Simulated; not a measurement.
# Ba2H2I2, PBE: a self-consistent calculation at fixed positions

Program: an electronic-structure code (development build), plane waves with its own PAW datasets. The cell is a known structure type with other elements put in, then strained and with its atoms displaced. It was generated, and needn't be a real material.

## Input

Lengths are in Å, energies in eV and positions fractional. Keys for the starting density, mixing and convergence are left out.

```yaml
crystal:
  lattice:
    - [4.671906, 0.022006, 0.032008]
    - [0.022006, 4.734396, 0.007077]
    - [0.052296, 0.011563, 7.415478]
  atoms:
    - { symbol: Ba, position: [0.970384, 0.492994, 0.219876] }
    - { symbol: Ba, position: [0.508835, 0.990271, 0.785941] }
    - { symbol: H, position: [0.996045, 0.001948, 0.004359] }
    - { symbol: H, position: [0.496083, 0.501454, 0.005167] }
    - { symbol: I, position: [0.98666, 0.505209, 0.648626] }
    - { symbol: I, position: [0.487902, 0.996875, 0.348321] }
kpoints:
  mp_grid: { grid: [4, 4, 3], shift: [0.0, 0.5, 0.0] }
magnetization:
  spin_polarized: false
scf:
  occupations: { method: fermi_dirac }
  lower_state_search: "off"
hamiltonian:
  pseudopotentials: { kind: paw }
  xc: pbe
basis:
  ecutwfc: 420
```

## Result

- Free energy: -26963.3464 eV per cell, -4493.8911 eV per atom (its zero depends on the PAW datasets)
- Energy extrapolated to zero smearing: -26963.3464 eV per cell
- Valence electrons: 56
- k-points at the start of the run: 24
- Spin: not polarised

Electrons near each atom are the smooth valence density's integral over a sphere (radii in Å: Ba 1.40, H 0.66, I 1.40). The spheres may overlap, only waves up to 11 Å⁻¹ are summed, and the values aren't ionic charges.

| Atom | Electrons |
|---|---|
| Ba 1 | 7.37 |
| Ba 2 | 7.36 |
| H 3 | 0.61 |
| H 4 | 0.61 |
| I 5 | 15.21 |
| I 6 | 15.20 |

Long-wave Fourier components of the smooth valence density, as its integral over the cell times exp(-iG·r), in electrons:

| h k l | d, Å | Re | Im |
|---|---|---|---|
| 0 0 1 | 7.415 | -12.7 | -0.31 |
| 0 1 0 | 4.734 | -0.01 | 0.81 |
| 1 0 0 | 4.671 | -0.10 | 1.58 |
| 0 1 1 | 3.996 | -0.29 | -10.4 |
| 0 1 -1 | 3.985 | 1.03 | 9.67 |
| 1 0 1 | 3.977 | -1.33 | 10.2 |
| 1 0 -1 | 3.928 | 0.57 | -9.90 |
| 0 0 2 | 3.708 | -14.1 | 0.07 |
| 1 1 0 | 3.341 | -28.4 | -2.55 |
| 1 -1 0 | 3.310 | -28.2 | -1.94 |
| 1 1 1 | 3.060 | 11.2 | 0.73 |
| 1 1 -1 | 3.032 | 13.4 | 0.77 |
| 1 -1 1 | 3.031 | 11.9 | 1.23 |
| 1 -1 -1 | 3.014 | 12.6 | 0.97 |

This state isn't known to be the ground state.
